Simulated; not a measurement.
# Cs2MoI6Na, r2SCAN: a self-consistent calculation at fixed positions

Program: an electronic-structure code (development build), plane waves with its own PAW datasets. The cell is a known structure type with other elements put in, at an estimated volume. It was generated, and needn't be a real material.

## Input

Lengths are in Å, energies in eV and positions fractional. Keys for the starting density, mixing and convergence are left out.

```yaml
crystal:
  lattice:
    - [0.0, 5.724411, 5.724411]
    - [5.724411, 0.0, 5.724411]
    - [5.724411, 5.724411, 0.0]
  atoms:
    - { symbol: Cs, position: [0.75, 0.75, 0.75] }
    - { symbol: Cs, position: [0.25, 0.25, 0.25] }
    - { symbol: Mo, position: [0.5, 0.5, 0.5] }
    - { symbol: I, position: [0.26496, 0.73504, 0.73504] }
    - { symbol: I, position: [0.73504, 0.26496, 0.73504] }
    - { symbol: I, position: [0.73504, 0.26496, 0.26496] }
    - { symbol: I, position: [0.26496, 0.73504, 0.26496] }
    - { symbol: I, position: [0.73504, 0.73504, 0.26496] }
    - { symbol: I, position: [0.26496, 0.26496, 0.73504] }
    - { symbol: Na, position: [0.0, 0.0, 0.0] }
kpoints:
  mp_grid: { grid: [3, 3, 3], shift: [0.0, 0.0, 0.0] }
magnetization:
  spin_polarized: false
scf:
  occupations: { method: fermi_dirac, width: 0.0786 }
  lower_state_search: "off"
hamiltonian:
  pseudopotentials: { kind: paw }
  xc: r2scan
basis:
  ecutwfc: 500
```

## Result

- Free energy: -63005.9329 eV per cell, -6300.5933 eV per atom (its zero depends on the PAW datasets)
- Energy extrapolated to zero smearing: -63005.8275 eV per cell
- Valence electrons: 143
- k-points at the start of the run: 4
- Spin: not polarised

Electrons near each atom are the smooth valence density's integral over a sphere (radii in Å: Cs 1.40, Mo 1.40, I 1.40, Na 1.40). The spheres may overlap, only waves up to 11 Å⁻¹ are summed, and the values aren't ionic charges.

| Atom | Electrons |
|---|---|
| Cs 1 | 6.67 |
| Cs 2 | 6.67 |
| Mo 3 | 12.61 |
| I 4 | 15.18 |
| I 5 | 15.18 |
| I 6 | 15.18 |
| I 7 | 15.18 |
| I 8 | 15.18 |
| I 9 | 15.18 |
| Na 10 | 8.28 |

Long-wave Fourier components of the smooth valence density, as its integral over the cell times exp(-iG·r), in electrons:

| h k l | d, Å | Re | Im |
|---|---|---|---|
| 0 0 1 | 6.610 | -12.4 | 0.00 |
| 0 1 0 | 6.610 | -12.4 | 0.00 |
| 1 0 0 | 6.610 | -12.4 | 0.00 |
| 1 1 1 | 6.610 | -12.4 | 0.00 |
| 0 1 1 | 5.724 | 36.3 | 0.00 |
| 1 0 1 | 5.724 | 36.3 | 0.00 |
| 1 1 0 | 5.724 | 36.3 | 0.00 |
| 0 1 -1 | 4.048 | 2.23 | 0.00 |
| 1 0 -1 | 4.048 | 2.23 | 0.00 |
| 1 1 2 | 4.048 | 2.23 | 0.00 |
| 1 2 1 | 4.048 | 2.23 | 0.00 |
| 1 -1 0 | 4.048 | 2.23 | 0.00 |
| 2 1 1 | 4.048 | 2.23 | 0.00 |
| 0 1 2 | 3.452 | 0.25 | 0.00 |

This state isn't known to be the ground state.
